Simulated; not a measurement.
# Co2Er2O4, LDA: a self-consistent calculation at fixed positions

Program: an electronic-structure code (development build), plane waves with its own PAW datasets. The cell is a known structure type with other elements put in, at an estimated volume. It was generated, and needn't be a real material.

## Input

Lengths are in Å, energies in eV and positions fractional. Keys for the starting density, mixing and convergence are left out.

```yaml
crystal:
  lattice:
    - [3.27465508, 0.0, 0.0]
    - [-1.63732803, 2.8359374, 0.0]
    - [0.0, 0.0, 11.54542722]
  atoms:
    - { symbol: Co, position: [0.3333, 0.6667, 0.25] }
    - { symbol: Co, position: [0.6666, 0.3333, 0.75] }
    - { symbol: Er, position: [0.0, 0.0, 0.0] }
    - { symbol: Er, position: [0.0, 0.0, 0.5] }
    - { symbol: O, position: [0.3333, 0.6667, 0.08994] }
    - { symbol: O, position: [0.6666, 0.3333, 0.58994] }
    - { symbol: O, position: [0.3333, 0.6667, 0.41006] }
    - { symbol: O, position: [0.6667, 0.3334, 0.91006] }
kpoints:
  mp_grid: { grid: [6, 6, 2], shift: [0.0, 0.0, 0.5] }
magnetization:
  spin_polarized: false
scf:
  occupations: { method: cold, width: 0.019 }
  lower_state_search: "off"
hamiltonian:
  pseudopotentials: { kind: paw }
  xc: lda
basis:
  ecutwfc: 420
```

## Result

- Free energy: -36074.4396 eV per cell, -4509.3049 eV per atom (its zero depends on the PAW datasets)
- Energy extrapolated to zero smearing: -36074.4387 eV per cell
- Valence electrons: 102
- k-points at the start of the run: 36
- Spin: not polarised

Electrons near each atom are the smooth valence density's integral over a sphere (radii in Å: Co 1.39, Er 1.40, O 0.95). The spheres may overlap, only waves up to 11 Å⁻¹ are summed, and the values aren't ionic charges.

| Atom | Electrons |
|---|---|
| Co 1 | 16.78 |
| Co 2 | 16.78 |
| Er 3 | 20.56 |
| Er 4 | 20.56 |
| O 5 | 5.75 |
| O 6 | 5.75 |
| O 7 | 5.75 |
| O 8 | 5.75 |

Long-wave Fourier components of the smooth valence density, as its integral over the cell times exp(-iG·r), in electrons:

| h k l | d, Å | Re | Im |
|---|---|---|---|
| 0 0 2 | 5.773 | 17.0 | 0.00 |
| 0 0 4 | 2.886 | 42.1 | 0.00 |
| 0 1 0 | 2.836 | 7.28 | 0.00 |
| 1 -1 0 | 2.836 | 7.27 | -0.01 |
| 1 0 0 | 2.836 | 7.27 | -0.01 |
| 0 1 1 | 2.754 | 28.5 | 0.00 |
| 0 1 -1 | 2.754 | -28.5 | 0.00 |
| 1 -1 1 | 2.754 | 28.4 | 0.01 |
| 1 -1 -1 | 2.754 | -28.4 | -0.01 |
| 1 0 1 | 2.754 | -28.4 | -0.01 |
| 1 0 -1 | 2.754 | 28.5 | 0.01 |
| 0 1 2 | 2.545 | 33.8 | 0.00 |
| 0 1 -2 | 2.545 | 33.8 | 0.00 |
| 1 -1 2 | 2.545 | 33.8 | 0.00 |

This state isn't known to be the ground state.
